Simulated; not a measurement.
# Br2I4N2Li12, PBE: a self-consistent calculation at fixed positions

Program: an electronic-structure code (development build), plane waves with its own PAW datasets. The cell is a slab in vacuum. It was generated, and needn't be a real material.

## Input

Lengths are in Å, energies in eV and positions fractional. Keys for the starting density, mixing and convergence are left out.

```yaml
crystal:
  lattice:
    - [6.580214, 0.0, 0.0]
    - [0.00385, 6.547236, 0.0]
    - [0.0, 0.0, 20.30631]
  atoms:
    - { symbol: Br, position: [0.605661, 0.421096, 0.191385] }
    - { symbol: Br, position: [0.103355, 0.934546, 0.424447] }
    - { symbol: I, position: [0.576558, 0.902314, 0.083621] }
    - { symbol: I, position: [0.111318, 0.420666, 0.301365] }
    - { symbol: I, position: [0.080999, 0.395917, 0.071803] }
    - { symbol: I, position: [0.572794, 0.886309, 0.304066] }
    - { symbol: "N", position: [0.100744, 0.947663, 0.18896] }
    - { symbol: "N", position: [0.588234, 0.404299, 0.415984] }
    - { symbol: Li, position: [0.909425, 0.091934, 0.190243] }
    - { symbol: Li, position: [0.381496, 0.587236, 0.428445] }
    - { symbol: Li, position: [0.890564, 0.712547, 0.190022] }
    - { symbol: Li, position: [0.40265, 0.246084, 0.411205] }
    - { symbol: Li, position: [0.29304, 0.698441, 0.195756] }
    - { symbol: Li, position: [0.767622, 0.23748, 0.41437] }
    - { symbol: Li, position: [0.308275, 0.115118, 0.197012] }
    - { symbol: Li, position: [0.763229, 0.583753, 0.421152] }
    - { symbol: Li, position: [0.595611, 0.442741, 0.046183] }
    - { symbol: Li, position: [0.069381, 0.929301, 0.277189] }
    - { symbol: Li, position: [0.067395, 0.882125, 0.103971] }
    - { symbol: Li, position: [0.600118, 0.397532, 0.33129] }
kpoints:
  mp_grid: { grid: [3, 3, 1], shift: [0.0, 0.5, 0.0] }
magnetization:
  spin_polarized: false
scf:
  occupations: { method: fermi_dirac }
  lower_state_search: "off"
hamiltonian:
  pseudopotentials: { kind: paw }
  xc: pbe
basis:
  ecutwfc: 420
```

## Result

- Free energy: -38856.7113 eV per cell, -1942.8356 eV per atom (its zero depends on the PAW datasets)
- Energy extrapolated to zero smearing: -38856.7113 eV per cell
- Valence electrons: 128
- k-points at the start of the run: 5
- Spin: not polarised

Electrons near each atom are the smooth valence density's integral over a sphere (radii in Å: Br 1.40, I 1.40, N 1.02, Li 1.40). The spheres may overlap, only waves up to 11 Å⁻¹ are summed, and the values aren't ionic charges.

| Atom | Electrons |
|---|---|
| Br 1 | 6.11 |
| Br 2 | 6.06 |
| I 3 | 15.11 |
| I 4 | 15.11 |
| I 5 | 15.09 |
| I 6 | 15.11 |
| N 7 | 4.97 |
| N 8 | 5.06 |
| Li 9 | 3.93 |
| Li 10 | 3.04 |
| Li 11 | 2.78 |
| Li 12 | 3.82 |
| Li 13 | 2.74 |
| Li 14 | 3.77 |
| Li 15 | 3.24 |
| Li 16 | 3.58 |
| Li 17 | 2.20 |
| Li 18 | 3.16 |
| Li 19 | 3.14 |
| Li 20 | 3.42 |

Long-wave Fourier components of the smooth valence density, as its integral over the cell times exp(-iG·r), in electrons:

| h k l | d, Å | Re | Im |
|---|---|---|---|
| 0 0 1 | 20.306 | 9.70 | -89.1 |
| 0 0 2 | 10.153 | -13.3 | -3.81 |
| 0 0 3 | 6.769 | 13.0 | -26.9 |
| 1 0 0 | 6.580 | -2.74 | -2.91 |
| 0 1 0 | 6.547 | -2.13 | 0.26 |
| 1 0 1 | 6.260 | 2.08 | 0.53 |
| 1 0 -1 | 6.260 | 8.20 | -2.30 |
| 0 1 1 | 6.231 | 5.60 | 1.35 |
| 0 1 -1 | 6.231 | 1.32 | 2.80 |
| 1 0 2 | 5.522 | -2.97 | -2.98 |
| 1 0 -2 | 5.522 | -0.87 | 10.5 |
| 0 1 2 | 5.502 | -1.00 | -12.7 |
| 0 1 -2 | 5.502 | -8.94 | 2.60 |
| 0 0 4 | 5.077 | -10.4 | -23.0 |

This state isn't known to be the ground state.
